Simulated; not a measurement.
# Ti2Pb2O6, r2SCAN +U: a self-consistent calculation at fixed positions

Program: an electronic-structure code (development build), plane waves with its own PAW datasets. The cell matches entry 1525905 of the Crystallography Open Database, at 1.045 times its volume per atom.

## Input

Lengths are in Å, energies in eV and positions fractional. Keys for the starting density, mixing and convergence are left out.

```yaml
crystal:
  lattice:
    - [3.95822539, 3.95822539, 0.0]
    - [0.0, 3.95822539, 4.21264969]
    - [3.95822539, 0.0, 4.21264969]
  atoms:
    - { symbol: Ti, position: [0.48315, 0.51685, 0.51685] }
    - { symbol: Ti, position: [0.98315, 0.01685, 0.01685] }
    - { symbol: Pb, position: [0.25, 0.25, 0.25] }
    - { symbol: Pb, position: [0.75, 0.75, 0.75] }
    - { symbol: O, position: [0.1956, 0.8044, 0.8044] }
    - { symbol: O, position: [0.6956, 0.3044, 0.3044] }
    - { symbol: O, position: [0.19385, 0.80615, 0.30615] }
    - { symbol: O, position: [0.69385, 0.30615, 0.80615] }
    - { symbol: O, position: [0.19385, 0.30615, 0.80615] }
    - { symbol: O, position: [0.69385, 0.80615, 0.30615] }
kpoints:
  mp_grid: { grid: [4, 4, 4], shift: [0.0, 0.5, 0.5] }
magnetization:
  spin_polarized: true
scf:
  occupations: { method: fermi_dirac, width: 0.1069 }
hamiltonian:
  pseudopotentials: { kind: paw }
  xc: r2scan
  hubbard:
    projectors: all-electron-ortho-atomic
    sites: [{ species: Ti, l: d, u: 6.04, j: 0.54 }]
basis:
  ecutwfc: 500
```

## Result

- Free energy: -32262.6383 eV per cell, -3226.2638 eV per atom (its zero depends on the PAW datasets)
- Energy extrapolated to zero smearing: -32262.6383 eV per cell
- Valence electrons: 88
- k-points at the start of the run: 11
- Spin: collinear, with every site's spin moment under 0.01 μB

Electrons near each atom are the smooth valence density's integral over a sphere (radii in Å: Ti 1.40, Pb 1.40, O 0.95). The spheres may overlap, only waves up to 11 Å⁻¹ are summed, and the values aren't ionic charges.

| Atom | Electrons |
|---|---|
| Ti 1 | 11.63 |
| Ti 2 | 11.63 |
| Pb 3 | 11.79 |
| Pb 4 | 11.79 |
| O 5 | 5.74 |
| O 6 | 5.74 |
| O 7 | 5.75 |
| O 8 | 5.75 |
| O 9 | 5.75 |
| O 10 | 5.75 |

Long-wave Fourier components of the smooth valence density, as its integral over the cell times exp(-iG·r), in electrons:

| h k l | d, Å | Re | Im |
|---|---|---|---|
| 0 1 1 | 4.213 | 5.50 | -10.6 |
| 1 0 1 | 3.958 | 8.47 | 0.00 |
| 1 1 0 | 3.958 | 8.47 | 0.00 |
| 1 0 -1 | 2.885 | 20.8 | -2.72 |
| 1 1 2 | 2.885 | 20.8 | 2.72 |
| 1 2 1 | 2.885 | 20.8 | 2.72 |
| 1 -1 0 | 2.885 | 20.8 | -2.72 |
| 0 1 -1 | 2.799 | 18.4 | 0.00 |
| 2 1 1 | 2.799 | 18.4 | 0.00 |
| 0 0 2 | 2.331 | -16.9 | 12.0 |
| 0 2 0 | 2.331 | -16.9 | 12.0 |
| 2 0 0 | 2.331 | -16.9 | -12.0 |
| 2 2 2 | 2.331 | -16.9 | 12.0 |
| 0 2 2 | 2.106 | 21.9 | -23.6 |

This state isn't known to be the ground state.
